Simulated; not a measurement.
# NaOCN, r2SCAN: a self-consistent calculation at fixed positions

Program: an electronic-structure code (development build), plane waves with its own PAW datasets. The cell is strained, with displaced atoms. It was generated, and needn't be a real material.

## Input

Lengths are in Å, energies in eV and positions fractional. Keys for the starting density, mixing and convergence are left out.

```yaml
crystal:
  lattice:
    - [1.220477, -3.480408, -0.00028]
    - [-0.006671, 1.948307, -3.118867]
    - [4.397072, 3.468826, 0.005018]
  atoms:
    - { symbol: Na, position: [0.489318, 0.495703, 0.500885] }
    - { symbol: O, position: [0.913883, 0.076505, 0.756584] }
    - { symbol: C, position: [0.983472, 0.00572, 0.977039] }
    - { symbol: "N", position: [0.083401, 0.93677, 0.219104] }
kpoints:
  mp_grid: { grid: [6, 6, 4], shift: [0.5, 0.0, 0.0] }
magnetization:
  spin_polarized: false
scf:
  occupations: { method: fermi_dirac }
  lower_state_search: "off"
hamiltonian:
  pseudopotentials: { kind: paw }
  xc: r2scan
basis:
  ecutwfc: 500
```

## Result

- Free energy: -2694.6754 eV per cell, -673.6688 eV per atom (its zero depends on the PAW datasets)
- Energy extrapolated to zero smearing: -2694.6754 eV per cell
- Valence electrons: 24
- k-points at the start of the run: 72
- Spin: not polarised

Electrons near each atom are the smooth valence density's integral over a sphere (radii in Å: Na 1.40, O 0.95, C 1.06, N 1.02). The spheres may overlap, only waves up to 11 Å⁻¹ are summed, and the values aren't ionic charges.

| Atom | Electrons |
|---|---|
| Na 1 | 8.23 |
| O 2 | 6.14 |
| C 3 | 5.64 |
| N 4 | 5.18 |

Long-wave Fourier components of the smooth valence density, as its integral over the cell times exp(-iG·r), in electrons:

| h k l | d, Å | Re | Im |
|---|---|---|---|
| 0 0 1 | 5.191 | -3.68 | 1.35 |
| 1 0 0 | 3.130 | 2.45 | 0.34 |
| 1 -1 -1 | 3.122 | 2.63 | -0.97 |
| 0 1 0 | 3.120 | 2.77 | -1.00 |
| 1 -1 0 | 2.956 | 13.0 | 1.61 |
| 1 0 -1 | 2.950 | 13.3 | -0.73 |
| 0 1 1 | 2.946 | 12.7 | 1.36 |
| 0 0 2 | 2.595 | 1.08 | -0.56 |
| 1 0 1 | 2.473 | 4.90 | 1.47 |
| 0 1 -1 | 2.465 | 5.48 | -0.81 |
| 1 -1 -2 | 2.462 | 5.22 | -0.64 |
| 1 -1 1 | 2.233 | -8.98 | 0.28 |
| 0 1 2 | 2.225 | -9.10 | 0.36 |
| 1 0 -2 | 2.225 | -8.72 | -0.80 |

This state isn't known to be the ground state.
